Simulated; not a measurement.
# Ag2Co2O4, PBE +U with spin-orbit coupling: a self-consistent calculation at fixed positions

Program: an electronic-structure code (development build), plane waves with its own PAW datasets. The cell is a known structure type with other elements put in, at an estimated volume. It was generated, and needn't be a real material.

## Input

Lengths are in Å, energies in eV and positions fractional. Keys for the starting density, mixing and convergence are left out.

```yaml
crystal:
  lattice:
    - [1.488547, 2.578236, 0.0]
    - [-1.488547, 2.578236, 0.0]
    - [0.0, -3.437648, 12.473446]
  atoms:
    - { symbol: Ag, position: [0.0, 0.0, 0.0] }
    - { symbol: Ag, position: [0.0, 0.0, 0.5] }
    - { symbol: Co, position: [0.5, 0.5, 0.25], spin: 3, spin_axis: [0.0, -0.26569, 0.96406] }
    - { symbol: Co, position: [0.5, 0.5, 0.75], spin: 3, spin_axis: [0.0, -0.26569, 0.96406] }
    - { symbol: O, position: [0.11215, 0.11215, 0.168225] }
    - { symbol: O, position: [0.11215, 0.11215, 0.668225] }
    - { symbol: O, position: [0.88785, 0.88785, 0.331775] }
    - { symbol: O, position: [0.88785, 0.88785, 0.831775] }
kpoints:
  mp_grid: { grid: [7, 7, 2], shift: [0.0, 0.0, 0.5] }
magnetization:
  noncollinear: true
  spin_orbit: true
scf:
  occupations: { method: fermi_dirac }
hamiltonian:
  pseudopotentials: { kind: paw_fr }
  xc: pbe
  hubbard:
    sites: [{ species: Co, l: d, u_eff: 4.83 }]
    projectors: all-electron-ortho-atomic
basis:
  ecutwfc: 420
```

## Result

- Free energy: -27699.4718 eV per cell, -3462.4340 eV per atom (its zero depends on the PAW datasets)
- Energy extrapolated to zero smearing: -27699.4715 eV per cell
- Valence electrons: 96
- k-points at the start of the run: 28
- Spin: spinor wavefunctions, with every site's spin moment under 0.01 μB

Electrons near each atom are the smooth valence density's integral over a sphere (radii in Å: Ag 1.40, Co 1.39, O 0.95). The spheres may overlap, only waves up to 11 Å⁻¹ are summed, and the values aren't ionic charges.

| Atom | Electrons |
|---|---|
| Ag 1 | 18.10 |
| Ag 2 | 18.10 |
| Co 3 | 17.12 |
| Co 4 | 17.12 |
| O 5 | 5.63 |
| O 6 | 5.63 |
| O 7 | 5.63 |
| O 8 | 5.63 |

Eigenvalues of the Hubbard occupation matrices (spin and orbital together):

- Co 3 3d: 0.34 0.34 0.34 0.34 0.99 0.99 0.99 0.99 0.99 0.99
- Co 4 3d: 0.34 0.34 0.34 0.34 0.99 0.99 0.99 0.99 0.99 0.99

Long-wave Fourier components of the smooth valence density, as its integral over the cell times exp(-iG·r), in electrons:

| h k l | d, Å | Re | Im |
|---|---|---|---|
| 0 0 2 | 6.237 | -8.68 | 0.00 |
| 0 0 4 | 3.118 | 42.8 | 0.00 |
| 0 1 0 | 2.554 | 11.2 | 0.00 |
| 1 0 0 | 2.554 | 11.2 | 0.00 |
| 1 1 -2 | 2.554 | 11.2 | 0.00 |
| 0 1 -2 | 2.486 | 46.3 | 0.00 |
| 1 0 -2 | 2.486 | 46.3 | 0.00 |
| 1 1 0 | 2.486 | 46.3 | 0.00 |
| 0 1 2 | 2.258 | 27.3 | 0.00 |
| 1 0 2 | 2.258 | 27.3 | 0.00 |
| 1 1 -4 | 2.258 | 27.3 | 0.00 |
| 0 1 -4 | 2.123 | -13.8 | 0.00 |
| 1 0 -4 | 2.123 | -13.8 | 0.00 |
| 1 1 2 | 2.123 | -13.8 | 0.00 |

This state isn't known to be the ground state.
